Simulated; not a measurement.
# SrB5, PBE: a self-consistent calculation at fixed positions

Program: an electronic-structure code (development build), plane waves with its own PAW datasets. The cell is a crystal's, with a point defect. It was generated, and needn't be a real material.

## Input

Lengths are in Å, energies in eV and positions fractional. Keys for the starting density, mixing and convergence are left out.

```yaml
crystal:
  lattice:
    - [4.158668, -0.123265, 0.009319]
    - [-0.123265, 4.338708, 0.123848]
    - [0.009319, 0.123848, 4.069741]
  atoms:
    - { symbol: Sr, position: [0.011535, 0.9643, 0.004259] }
    - { symbol: B, position: [0.489445, 0.513997, 0.776904] }
    - { symbol: B, position: [0.14102, 0.500533, 0.485925] }
    - { symbol: B, position: [0.75613, 0.508654, 0.508559] }
    - { symbol: B, position: [0.520124, 0.174777, 0.516437] }
    - { symbol: B, position: [0.47247, 0.798876, 0.528889] }
kpoints:
  mp_grid: { grid: [4, 4, 5], shift: [0.0, 0.5, 0.5] }
magnetization:
  spin_polarized: false
scf:
  occupations: { method: fermi_dirac }
  lower_state_search: "off"
hamiltonian:
  pseudopotentials: { kind: paw }
  xc: pbe
basis:
  ecutwfc: 420
```

## Result

- Free energy: -4322.2315 eV per cell, -720.3719 eV per atom (its zero depends on the PAW datasets)
- Energy extrapolated to zero smearing: -4322.1934 eV per cell
- Valence electrons: 25
- k-points at the start of the run: 40
- Spin: not polarised

Electrons near each atom are the smooth valence density's integral over a sphere (radii in Å: Sr 1.40, B 1.15). The spheres may overlap, only waves up to 11 Å⁻¹ are summed, and the values aren't ionic charges.

| Atom | Electrons |
|---|---|
| Sr 1 | 8.10 |
| B 2 | 3.37 |
| B 3 | 3.01 |
| B 4 | 3.60 |
| B 5 | 3.10 |
| B 6 | 3.51 |

Long-wave Fourier components of the smooth valence density, as its integral over the cell times exp(-iG·r), in electrons:

| h k l | d, Å | Re | Im |
|---|---|---|---|
| 0 1 0 | 4.327 | 1.75 | 1.94 |
| 1 0 0 | 4.153 | 1.68 | -0.21 |
| 0 0 1 | 4.064 | -1.34 | 2.31 |
| 1 -1 0 | 3.088 | 3.46 | -1.45 |
| 0 1 1 | 3.054 | 5.92 | -0.49 |
| 1 0 1 | 2.915 | 5.91 | -2.59 |
| 1 1 0 | 2.913 | 4.11 | 0.13 |
| 1 0 -1 | 2.895 | 5.96 | 1.22 |
| 0 1 -1 | 2.879 | 5.92 | 2.02 |
| 1 -1 -1 | 2.504 | 5.49 | -1.58 |
| 1 1 1 | 2.420 | 4.94 | 1.60 |
| 1 -1 1 | 2.416 | 4.82 | -0.02 |
| 1 1 -1 | 2.319 | 3.92 | 0.22 |
| 0 2 0 | 2.164 | 3.54 | 0.85 |

This state isn't known to be the ground state.
